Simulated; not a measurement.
# F2Ba2O2PdP, r2SCAN: a self-consistent calculation at fixed positions

Program: an electronic-structure code (development build), plane waves with its own PAW datasets. The cell is a crystal's, with a point defect. It was generated, and needn't be a real material.

## Input

Lengths are in Å, energies in eV and positions fractional. Keys for the starting density, mixing and convergence are left out.

```yaml
crystal:
  lattice:
    - [-0.013561, 4.231229, -0.030164]
    - [4.360611, -0.013561, -0.085538]
    - [2.318635, 2.160006, -7.572338]
  atoms:
    - { symbol: F, position: [0.760042, 0.250131, 0.498893] }
    - { symbol: F, position: [0.25782, 0.741216, 0.492372] }
    - { symbol: Ba, position: [0.330352, 0.364026, 0.270381] }
    - { symbol: Ba, position: [0.635343, 0.633443, 0.738045] }
    - { symbol: O, position: [0.497474, 0.97424, 0.009342] }
    - { symbol: O, position: [0.003109, 0.516823, 0.001599] }
    - { symbol: Pd, position: [0.008997, 0.992398, 0.998522] }
    - { symbol: P, position: [0.226249, 0.252331, 0.682303] }
kpoints:
  mp_grid: { grid: [5, 4, 3], shift: [0.5, 0.5, 0.5] }
magnetization:
  spin_polarized: false
scf:
  occupations: { method: fermi_dirac }
  lower_state_search: "off"
hamiltonian:
  pseudopotentials: { kind: paw }
  xc: r2scan
total_charge: -1
basis:
  ecutwfc: 500
```

## Result

- Free energy: -22423.6866 eV per cell, -2802.9608 eV per atom (its zero depends on the PAW datasets)
- Energy extrapolated to zero smearing: -22423.6113 eV per cell
- Valence electrons: 70
- k-points at the start of the run: 30
- Spin: not polarised

Electrons near each atom are the smooth valence density's integral over a sphere (radii in Å: F 0.96, Ba 1.40, O 0.95, Pd 1.40, P 1.39). The spheres may overlap, only waves up to 11 Å⁻¹ are summed, and the values aren't ionic charges.

| Atom | Electrons |
|---|---|
| F 1 | 6.74 |
| F 2 | 6.73 |
| Ba 3 | 7.41 |
| Ba 4 | 7.55 |
| O 5 | 5.62 |
| O 6 | 5.61 |
| Pd 7 | 17.44 |
| P 8 | 4.63 |

Long-wave Fourier components of the smooth valence density, as its integral over the cell times exp(-iG·r), in electrons:

| h k l | d, Å | Re | Im |
|---|---|---|---|
| 0 0 1 | 7.510 | 11.4 | 3.54 |
| 0 1 1 | 4.230 | 9.97 | 3.39 |
| 0 1 0 | 4.142 | 6.42 | -1.06 |
| 1 0 1 | 4.088 | 7.96 | 0.38 |
| 1 0 0 | 4.057 | 8.37 | -4.53 |
| 0 0 2 | 3.755 | 24.3 | -1.38 |
| 0 1 2 | 3.353 | 16.8 | 2.71 |
| 1 0 2 | 3.254 | 16.9 | 1.31 |
| 0 1 -1 | 3.225 | 16.5 | 3.08 |
| 1 0 -1 | 3.209 | 17.0 | 0.19 |
| 1 -1 0 | 3.046 | 0.28 | 0.99 |
| 1 1 1 | 3.026 | -0.62 | -0.79 |
| 1 1 2 | 2.843 | 14.1 | 1.97 |
| 1 -1 -1 | 2.840 | 11.3 | -4.21 |

This state isn't known to be the ground state.
